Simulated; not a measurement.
# Fe2O2, PBE: a self-consistent calculation at fixed positions

Program: an electronic-structure code (development build), plane waves with its own PAW datasets. The cell is a known structure type with other elements put in, at an estimated volume. It was generated, and needn't be a real material.

## Input

Lengths are in Å, energies in eV and positions fractional. Keys for the starting density, mixing and convergence are left out.

```yaml
crystal:
  lattice:
    - [0.0, 4.246416, 4.246416]
    - [2.123208, 0.0, 2.123208]
    - [2.123208, 2.123208, 0.0]
  atoms:
    - { symbol: Fe, position: [0.0, 0.0, 0.0], spin: 3.79, spin_axis: [0.72962, 0.36745, -0.57675] }
    - { symbol: O, position: [0.25, 0.5, 0.5] }
    - { symbol: Fe, position: [0.5, 0.0, 0.0], spin: 3.79, spin_axis: [0.79167, -0.56727, -0.22684] }
    - { symbol: O, position: [0.75, 0.5, 0.5] }
kpoints:
  mp_grid: { grid: [4, 7, 7], shift: [0.0, 0.5, 0.5] }
magnetization:
  noncollinear: true
  spin_orbit: false
scf:
  occupations: { method: fermi_dirac }
hamiltonian:
  pseudopotentials: { kind: paw }
  xc: pbe
basis:
  ecutwfc: 420
```

## Result

The moments were held by a constraint that the input above leaves out: spin_locking {"lock_directions": true}.

- Free energy: -10094.2848 eV per cell, -2523.5712 eV per atom (its zero depends on the PAW datasets)
- Energy extrapolated to zero smearing: -10094.2391 eV per cell
- Valence electrons: 44
- k-points at the start of the run: 60
- Spin: spinor wavefunctions
- Total spin moment of the cell: about (5.9, -0.8, -3.1) μB

Electrons near each atom are the smooth valence density's integral over a sphere (radii in Å: Fe 1.40, O 0.95). The spheres may overlap, only waves up to 11 Å⁻¹ are summed, and the values aren't ionic charges. The spin moments are the program's own, under a smooth weight round each atom that overlaps its neighbours', so an atom can show some of a neighbour's spin and they needn't add up to the total.

| Atom | Electrons | Spin moment (x, y, z), μB |
|---|---|---|
| Fe 1 | 15.62 | 2.48, 1.22, -1.95 |
| O 2 | 5.72 | 0.56, -0.07, -0.30 |
| Fe 3 | 15.62 | 2.68, -1.90, -0.78 |
| O 4 | 5.72 | 0.56, -0.07, -0.30 |

Long-wave Fourier components of the smooth valence density, as its integral over the cell times exp(-iG·r), in electrons:

| h k l | d, Å | Re | Im |
|---|---|---|---|
| 0 0 1 | 2.452 | 12.4 | 0.00 |
| 0 1 0 | 2.452 | 12.4 | 0.00 |
| 2 0 0 | 2.452 | 12.4 | 0.00 |
| 2 1 1 | 2.452 | 12.4 | 0.00 |
| 0 1 1 | 2.123 | 24.4 | 0.00 |
| 2 0 1 | 2.123 | 24.4 | 0.00 |
| 2 1 0 | 2.123 | 24.4 | 0.00 |
| 0 1 -1 | 1.501 | 15.6 | 0.00 |
| 2 0 -1 | 1.501 | 15.6 | 0.00 |
| 2 1 2 | 1.501 | 15.6 | 0.00 |
| 2 2 1 | 1.501 | 15.6 | 0.00 |
| 2 -1 0 | 1.501 | 15.6 | 0.00 |
| 4 1 1 | 1.501 | 15.6 | 0.00 |
| 0 1 2 | 1.280 | 6.83 | 0.00 |
